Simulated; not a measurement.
# KH, ωPBEh: a self-consistent calculation at fixed positions

Program: an electronic-structure code (development build), plane waves with its own PAW datasets. The cell is strained, with displaced atoms. It was generated, and needn't be a real material.

## Input

Lengths are in Å, energies in eV and positions fractional. Keys for the starting density, mixing and convergence are left out.

```yaml
crystal:
  lattice:
    - [-0.011436, 2.960988, 2.836258]
    - [2.841484, 0.026891, 2.79793]
    - [2.832818, 2.913994, 0.035558]
  atoms:
    - { symbol: K, position: [0.020599, 0.902302, 0.044561] }
    - { symbol: H, position: [0.480953, 0.502734, 0.599511] }
kpoints:
  mp_grid: { grid: [3, 4, 4], shift: [0, 0, 0] }
magnetization:
  spin_polarized: false
scf:
  occupations: { method: fermi_dirac, width: 0.0193 }
hamiltonian:
  pseudopotentials: { kind: paw }
  xc: wpbeh
basis:
  ecutwfc: 420
```

## Result

The hybrid ran on the mesh above. Its free energy and density were then corrected to a 5×6×6 mesh, by adding the change that a PBE run showed between the two meshes.

- Free energy: -1555.7301 eV per cell, -777.8651 eV per atom (its zero depends on the PAW datasets)
- Valence electrons: 10
- k-points at the start of the run: 26
- Spin: not polarised

Electrons near each atom are the smooth valence density's integral over a sphere (radii in Å: K 1.40, H 0.66). The spheres may overlap, only waves up to 11 Å⁻¹ are summed, and the values aren't ionic charges.

| Atom | Electrons |
|---|---|
| K 1 | 7.84 |
| H 2 | 0.61 |

Long-wave Fourier components of the smooth valence density, as its integral over the cell times exp(-iG·r), in electrons:

| h k l | d, Å | Re | Im |
|---|---|---|---|
| 1 0 0 | 3.332 | 4.54 | -0.82 |
| 1 1 1 | 3.315 | 4.58 | 1.57 |
| 0 1 0 | 3.273 | 3.54 | 3.14 |
| 0 0 1 | 3.261 | 4.47 | -0.97 |
| 1 0 1 | 2.923 | 5.28 | -2.38 |
| 0 1 1 | 2.843 | 5.23 | 1.08 |
| 1 1 0 | 2.799 | 5.00 | 2.29 |
| 2 1 1 | 2.048 | 3.50 | 0.05 |
| 1 -1 0 | 2.045 | 2.73 | -2.01 |
| 1 1 2 | 2.031 | 3.21 | -0.65 |
| 0 1 -1 | 1.996 | 2.20 | 2.54 |
| 1 0 -1 | 1.995 | 3.23 | 0.74 |
| 1 2 1 | 1.994 | 2.39 | 1.90 |
| 2 0 1 | 1.768 | 1.63 | -1.03 |

This state isn't known to be the ground state.
